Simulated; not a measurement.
# I2TbSr3N2, r2SCAN: a self-consistent calculation at fixed positions

Program: an electronic-structure code (development build), plane waves with its own PAW datasets. The cell is a crystal's, with a point defect. It was generated, and needn't be a real material.

## Input

Lengths are in Å, energies in eV and positions fractional. Keys for the starting density, mixing and convergence are left out.

```yaml
crystal:
  lattice:
    - [5.879001, 3.576989, 0.008971]
    - [-1.905511, 3.483187, -0.036063]
    - [0.016129, -2.392715, 7.459425]
  atoms:
    - { symbol: I, position: [0.983852, 0.039754, 0.010956] }
    - { symbol: I, position: [0.517681, 0.512754, 0.006256] }
    - { symbol: Tb, position: [0.139202, 0.306306, 0.665565] }
    - { symbol: Sr, position: [0.621731, 0.882637, 0.678821] }
    - { symbol: Sr, position: [0.405355, 0.137692, 0.311397] }
    - { symbol: Sr, position: [0.873089, 0.668951, 0.331852] }
    - { symbol: "N", position: [0.280037, 0.706499, 0.492015] }
    - { symbol: "N", position: [0.743119, 0.234866, 0.487683] }
kpoints:
  mp_grid: { grid: [3, 5, 3], shift: [0.0, 0.0, 0.0] }
magnetization:
  spin_polarized: false
scf:
  occupations: { method: gaussian, width: 0.1301 }
  lower_state_search: standard
hamiltonian:
  pseudopotentials: { kind: paw }
  xc: r2scan
total_charge: -1
basis:
  ecutwfc: 500
```

## Result

- Free energy: -36440.2439 eV per cell, -4555.0305 eV per atom (its zero depends on the PAW datasets)
- Energy extrapolated to zero smearing: -36440.1936 eV per cell
- Valence electrons: 94
- k-points at the start of the run: 23
- Spin: not polarised

Electrons near each atom are the smooth valence density's integral over a sphere (radii in Å: I 1.40, Tb 1.40, Sr 1.40, N 1.02). The spheres may overlap, only waves up to 11 Å⁻¹ are summed, and the values aren't ionic charges.

| Atom | Electrons |
|---|---|
| I 1 | 15.26 |
| I 2 | 15.30 |
| Tb 3 | 16.87 |
| Sr 4 | 8.20 |
| Sr 5 | 8.23 |
| Sr 6 | 8.23 |
| N 7 | 4.68 |
| N 8 | 4.73 |

Long-wave Fourier components of the smooth valence density, as its integral over the cell times exp(-iG·r), in electrons:

| h k l | d, Å | Re | Im |
|---|---|---|---|
| 0 0 1 | 7.442 | 1.10 | 4.86 |
| 1 0 0 | 6.798 | 2.69 | -2.58 |
| 1 0 -1 | 5.439 | -8.80 | 1.03 |
| 1 0 1 | 4.684 | 4.70 | 10.1 |
| 0 1 -1 | 3.850 | -6.57 | 3.43 |
| 0 1 0 | 3.814 | -0.39 | -10.3 |
| 0 0 2 | 3.721 | 14.7 | -8.82 |
| 1 0 -2 | 3.490 | 5.63 | 9.99 |
| 1 1 -1 | 3.471 | 21.5 | 3.76 |
| 2 0 0 | 3.399 | 14.1 | -6.62 |
| 1 1 0 | 3.331 | 2.32 | -4.16 |
| 1 -1 0 | 3.322 | 20.7 | 11.3 |
| 2 0 -1 | 3.282 | 4.81 | 6.85 |
| 1 -1 1 | 3.240 | 2.27 | 1.83 |

This state isn't known to be the ground state.
